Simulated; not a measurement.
# Lu2P2O8As, a composed functional: a self-consistent calculation at fixed positions

Program: an electronic-structure code (development build), plane waves with its own PAW datasets. The cell is a crystal's, with a point defect. It was generated, and needn't be a real material.

## Input

Lengths are in Å, energies in eV and positions fractional. Keys for the starting density, mixing and convergence are left out.

```yaml
crystal:
  lattice:
    - [-3.708732, 3.627157, 3.26579]
    - [3.724763, -3.684676, 3.349569]
    - [3.652285, 3.628229, -3.331308]
  atoms:
    - { symbol: Lu, position: [0.875543, 0.127564, 0.753955] }
    - { symbol: Lu, position: [0.129316, 0.879865, 0.247279] }
    - { symbol: P, position: [0.625904, 0.380735, 0.250378] }
    - { symbol: P, position: [0.378721, 0.631922, 0.759735] }
    - { symbol: O, position: [0.648108, 0.220025, 0.430443] }
    - { symbol: O, position: [0.209715, 0.28282, 0.563939] }
    - { symbol: O, position: [0.295174, 0.218332, 0.076015] }
    - { symbol: O, position: [0.213015, 0.6399, 0.927099] }
    - { symbol: O, position: [0.356431, 0.783392, 0.578967] }
    - { symbol: O, position: [0.780891, 0.350433, 0.073609] }
    - { symbol: O, position: [0.711081, 0.787779, 0.929298] }
    - { symbol: O, position: [0.771795, 0.707457, 0.424965] }
    - { symbol: As, position: [0.327616, 0.499537, 0.362994] }
kpoints:
  mp_grid: { grid: [4, 4, 4], shift: [0.0, 0.5, 0.0] }
magnetization:
  spin_polarized: false
scf:
  occupations: { method: fermi_dirac }
  lower_state_search: "off"
hamiltonian:
  pseudopotentials: { kind: paw }
  xc: { exchange: r2scan, correlation: pbe }
basis:
  ecutwfc: 500
```

## Result

- Free energy: -40417.3428 eV per cell, -3109.0264 eV per atom (its zero depends on the PAW datasets)
- Energy extrapolated to zero smearing: -40417.2722 eV per cell
- Valence electrons: 123
- k-points at the start of the run: 32
- Spin: not polarised

Electrons near each atom are the smooth valence density's integral over a sphere (radii in Å: Lu 1.40, P 1.39, O 0.95, As 1.40). The spheres may overlap, only waves up to 11 Å⁻¹ are summed, and the values aren't ionic charges.

| Atom | Electrons |
|---|---|
| Lu 1 | 22.55 |
| Lu 2 | 22.56 |
| P 3 | 7.69 |
| P 4 | 7.67 |
| O 5 | 5.76 |
| O 6 | 5.76 |
| O 7 | 5.92 |
| O 8 | 5.78 |
| O 9 | 5.96 |
| O 10 | 5.78 |
| O 11 | 5.82 |
| O 12 | 5.81 |
| As 13 | 15.21 |

Long-wave Fourier components of the smooth valence density, as its integral over the cell times exp(-iG·r), in electrons:

| h k l | d, Å | Re | Im |
|---|---|---|---|
| 1 -1 0 | 5.212 | 5.84 | 11.8 |
| 0 0 1 | 5.133 | -7.31 | -10.0 |
| 0 1 0 | 4.936 | 8.01 | -0.98 |
| 0 1 -1 | 4.931 | -10.9 | -8.95 |
| 1 0 -1 | 4.913 | 33.5 | 2.20 |
| 1 0 0 | 4.845 | 13.9 | -11.0 |
| 1 -1 -1 | 3.688 | 38.0 | -1.26 |
| 1 -1 1 | 3.627 | -45.7 | -11.0 |
| 1 1 -1 | 3.307 | -9.16 | -1.37 |
| 1 -2 0 | 2.973 | -16.4 | -9.81 |
| 1 -2 1 | 2.956 | -16.3 | 8.66 |
| 2 -1 -1 | 2.944 | 13.9 | 9.24 |
| 1 0 -2 | 2.934 | -18.8 | 6.28 |
| 0 1 1 | 2.925 | 18.6 | 7.43 |

This state isn't known to be the ground state.
